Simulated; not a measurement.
# I4H4Zr4O2S2Pr2Cu2, PBE: a self-consistent calculation at fixed positions

Program: an electronic-structure code (development build), plane waves with its own PAW datasets. The cell is a stack of two films. It was generated, and needn't be a real material.

## Input

Lengths are in Å, energies in eV and positions fractional. Keys for the starting density, mixing and convergence are left out.

```yaml
crystal:
  lattice:
    - [4.017765, -0.032782, -0.003892]
    - [-0.92561, -9.092149, 0.116669]
    - [-0.011242, -0.141717, 11.747645]
  atoms:
    - { symbol: I, position: [0.381837, 0.24727, 0.101194] }
    - { symbol: I, position: [0.888759, 0.27385, 0.419519] }
    - { symbol: I, position: [0.693354, 0.903841, 0.033974] }
    - { symbol: I, position: [0.203249, 0.942634, 0.361908] }
    - { symbol: H, position: [0.119921, 0.673537, 0.165523] }
    - { symbol: H, position: [0.657779, 0.732351, 0.486159] }
    - { symbol: H, position: [0.512025, 0.470452, 0.29622] }
    - { symbol: H, position: [0.061706, 0.497713, 0.629759] }
    - { symbol: Zr, position: [0.9825, 0.451803, 0.182709] }
    - { symbol: Zr, position: [0.480419, 0.470948, 0.514347] }
    - { symbol: Zr, position: [0.580591, 0.719844, 0.272048] }
    - { symbol: Zr, position: [0.181515, 0.780047, 0.591558] }
    - { symbol: O, position: [0.680682, 0.956357, 0.908902] }
    - { symbol: O, position: [0.131376, 0.963459, 0.757945] }
    - { symbol: S, position: [0.172092, 0.613624, 0.898145] }
    - { symbol: S, position: [0.66075, 0.294803, 0.734495] }
    - { symbol: Pr, position: [0.135373, 0.085405, 0.903526], spin: 2.0 }
    - { symbol: Pr, position: [0.678769, 0.801218, 0.735148], spin: 2.0 }
    - { symbol: Cu, position: [0.656436, 0.456593, 0.892488], spin: 1.0 }
    - { symbol: Cu, position: [0.116763, 0.456953, 0.742699], spin: 1.0 }
kpoints:
  mp_grid: { grid: [5, 2, 2], shift: [0.5, 0.0, 0.0] }
magnetization:
  spin_polarized: true
scf:
  occupations: { method: fermi_dirac }
hamiltonian:
  pseudopotentials: { kind: paw }
  xc: pbe
basis:
  ecutwfc: 420
```

## Result

- Free energy: -76906.9320 eV per cell, -3845.3466 eV per atom (its zero depends on the PAW datasets)
- Energy extrapolated to zero smearing: -76906.6353 eV per cell
- Valence electrons: 208
- k-points at the start of the run: 12
- Spin: collinear

Electrons near each atom are the smooth valence density's integral over a sphere (radii in Å: I 1.40, H 0.66, Zr 1.40, O 0.95, S 1.32, Pr 1.40, Cu 1.40). The spheres may overlap, only waves up to 11 Å⁻¹ are summed, and the values aren't ionic charges. The spin moments are the program's own, from other spheres that don't overlap.

| Atom | Electrons | Spin moment, μB |
|---|---|---|
| I 1 | 15.23 | 0.00 |
| I 2 | 15.16 | 0.00 |
| I 3 | 16.60 | 0.00 |
| I 4 | 15.13 | 0.01 |
| H 5 | 0.63 | 0.00 |
| H 6 | 0.58 | 0.01 |
| H 7 | 0.60 | 0.00 |
| H 8 | 0.76 | 0.00 |
| Zr 9 | 9.87 | 0.06 |
| Zr 10 | 9.80 | -0.04 |
| Zr 11 | 9.81 | 0.02 |
| Zr 12 | 10.22 | 0.40 |
| O 13 | 6.32 | 0.00 |
| O 14 | 5.69 | -0.04 |
| S 15 | 5.27 | 0.00 |
| S 16 | 5.28 | -0.01 |
| Pr 17 | 10.87 | 1.85 |
| Pr 18 | 10.77 | 1.97 |
| Cu 19 | 18.40 | -0.01 |
| Cu 20 | 18.93 | -0.01 |

Long-wave Fourier components of the smooth valence density, as its integral over the cell times exp(-iG·r), in electrons:

| h k l | d, Å | Re | Im |
|---|---|---|---|
| 0 0 1 | 11.745 | 16.8 | 18.5 |
| 0 1 0 | 9.097 | -14.0 | -2.56 |
| 0 1 1 | 7.280 | 0.82 | -24.0 |
| 0 1 -1 | 7.107 | 13.5 | 7.25 |
| 0 0 2 | 5.872 | -6.58 | 22.8 |
| 0 1 2 | 4.990 | 23.0 | -3.95 |
| 0 1 -2 | 4.879 | 11.2 | -18.0 |
| 0 2 0 | 4.549 | 20.3 | 49.3 |
| 0 2 1 | 4.277 | 11.4 | 23.9 |
| 0 2 -1 | 4.207 | 28.6 | -27.7 |
| 1 0 0 | 4.000 | 2.18 | 0.04 |
| 0 0 3 | 3.915 | -1.17 | -19.5 |
| 1 -1 0 | 3.795 | 4.64 | 1.35 |
| 1 0 1 | 3.787 | -16.1 | 24.8 |

This state isn't known to be the ground state. An open f shell has many self-consistent states, and a run often ends in a higher one.
